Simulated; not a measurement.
# Er2Cs2SSe5Zn2, RPBE: a self-consistent calculation at fixed positions

Program: an electronic-structure code (development build), plane waves with its own PAW datasets. The cell is a crystal's, with a point defect. It was generated, and needn't be a real material.

## Input

Lengths are in Å, energies in eV and positions fractional. Keys for the starting density, mixing and convergence are left out.

```yaml
crystal:
  lattice:
    - [4.035592, -0.081847, 0.044644]
    - [2.175025, -7.629865, 0.107609]
    - [-0.117747, 0.117096, -11.061924]
  atoms:
    - { symbol: Er, position: [0.033875, 0.992759, 0.014499] }
    - { symbol: Er, position: [0.992323, 0.99554, 0.497497] }
    - { symbol: Cs, position: [0.770775, 0.520238, 0.752653] }
    - { symbol: Cs, position: [0.25809, 0.47032, 0.252649] }
    - { symbol: S, position: [0.404907, 0.251907, 0.94302] }
    - { symbol: Se, position: [0.618018, 0.781675, 0.446699] }
    - { symbol: Se, position: [0.628108, 0.768118, 0.06479] }
    - { symbol: Se, position: [0.289476, 0.258893, 0.555358] }
    - { symbol: Se, position: [0.105025, 0.873383, 0.741875] }
    - { symbol: Se, position: [0.923883, 0.130775, 0.242816] }
    - { symbol: Zn, position: [0.455269, 0.102057, 0.73985] }
    - { symbol: Zn, position: [0.537166, 0.936255, 0.256003] }
kpoints:
  mp_grid: { grid: [5, 3, 2], shift: [0.0, 0.0, 0.0] }
magnetization:
  spin_polarized: false
scf:
  occupations: { method: fermi_dirac, width: 0.0972 }
  lower_state_search: "off"
hamiltonian:
  pseudopotentials: { kind: paw }
  xc: rpbe
total_charge: -2
basis:
  ecutwfc: 420
```

## Result

- Free energy: -70483.5479 eV per cell, -5873.6290 eV per atom (its zero depends on the PAW datasets)
- Energy extrapolated to zero smearing: -70483.0061 eV per cell
- Valence electrons: 174
- k-points at the start of the run: 16
- Spin: not polarised

Electrons near each atom are the smooth valence density's integral over a sphere (radii in Å: Er 1.40, Cs 1.40, S 1.32, Se 1.40, Zn 1.40). The spheres may overlap, only waves up to 11 Å⁻¹ are summed, and the values aren't ionic charges.

| Atom | Electrons |
|---|---|
| Er 1 | 20.19 |
| Er 2 | 20.24 |
| Cs 3 | 6.77 |
| Cs 4 | 6.77 |
| S 5 | 5.35 |
| Se 6 | 15.29 |
| Se 7 | 15.27 |
| Se 8 | 15.20 |
| Se 9 | 15.14 |
| Se 10 | 15.28 |
| Zn 11 | 11.24 |
| Zn 12 | 11.44 |

Long-wave Fourier components of the smooth valence density, as its integral over the cell times exp(-iG·r), in electrons:

| h k l | d, Å | Re | Im |
|---|---|---|---|
| 0 0 1 | 11.058 | -11.0 | -6.20 |
| 0 1 0 | 7.583 | 69.8 | 7.71 |
| 0 1 -1 | 6.316 | -6.51 | 13.4 |
| 0 1 1 | 6.193 | 3.27 | 3.21 |
| 0 0 2 | 5.529 | 11.6 | -13.1 |
| 0 1 -2 | 4.513 | 17.8 | 13.9 |
| 0 1 2 | 4.423 | 7.60 | 5.59 |
| 1 1 0 | 3.937 | 3.32 | -10.4 |
| 1 0 0 | 3.858 | 12.1 | -1.90 |
| 0 2 0 | 3.792 | 9.53 | 9.93 |
| 1 1 -1 | 3.740 | 20.4 | -6.50 |
| 0 0 3 | 3.686 | -4.44 | -13.3 |
| 1 1 1 | 3.679 | -0.13 | -3.91 |
| 1 0 -1 | 3.660 | -19.0 | 4.00 |

This state isn't known to be the ground state.
